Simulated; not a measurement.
# CaO, revPBE: a self-consistent calculation at fixed positions

Program: an electronic-structure code (development build), plane waves with its own PAW datasets. The cell matches entry 9006705 of the Crystallography Open Database, at 0.979 times its volume per atom.

## Input

Lengths are in Å, energies in eV and positions fractional. Keys for the starting density, mixing and convergence are left out.

```yaml
crystal:
  lattice:
    - [0.0, 2.42992286, 2.42992286]
    - [2.42992286, 0.0, 2.42992286]
    - [2.42992286, 2.42992286, 0.0]
  atoms:
    - { symbol: Ca, position: [0.0, 0.0, 0.0] }
    - { symbol: O, position: [0.5, 0.5, 0.5] }
kpoints:
  mp_grid: { grid: [6, 6, 6], shift: [0.0, 0.0, 0.0] }
magnetization:
  spin_polarized: false
scf:
  occupations: { method: cold, width: 0.046 }
  lower_state_search: "off"
hamiltonian:
  pseudopotentials: { kind: paw }
  xc: revpbe
basis:
  ecutwfc: 420
```

## Result

- Free energy: -2391.9889 eV per cell, -1195.9944 eV per atom (its zero depends on the PAW datasets)
- Energy extrapolated to zero smearing: -2391.9889 eV per cell
- Valence electrons: 16
- k-points at the start of the run: 16
- Spin: not polarised

Electrons near each atom are the smooth valence density's integral over a sphere (radii in Å: Ca 1.40, O 0.95). The spheres may overlap, only waves up to 11 Å⁻¹ are summed, and the values aren't ionic charges.

| Atom | Electrons |
|---|---|
| Ca 1 | 8.61 |
| O 2 | 5.66 |

Long-wave Fourier components of the smooth valence density, as its integral over the cell times exp(-iG·r), in electrons:

| h k l | d, Å | Re | Im |
|---|---|---|---|
| 0 0 1 | 2.806 | 0.97 | 0.00 |
| 0 1 0 | 2.806 | 0.97 | 0.00 |
| 1 0 0 | 2.806 | 0.97 | 0.00 |
| 1 1 1 | 2.806 | 0.97 | 0.00 |
| 0 1 1 | 2.430 | 8.52 | 0.00 |
| 1 0 1 | 2.430 | 8.52 | 0.00 |
| 1 1 0 | 2.430 | 8.52 | 0.00 |
| 0 1 -1 | 1.718 | 5.05 | 0.00 |
| 1 0 -1 | 1.718 | 5.05 | 0.00 |
| 1 1 2 | 1.718 | 5.05 | 0.00 |
| 1 2 1 | 1.718 | 5.05 | 0.00 |
| 1 -1 0 | 1.718 | 5.05 | 0.00 |
| 2 1 1 | 1.718 | 5.05 | 0.00 |
| 0 1 2 | 1.465 | 0.24 | 0.00 |

This state isn't known to be the ground state.
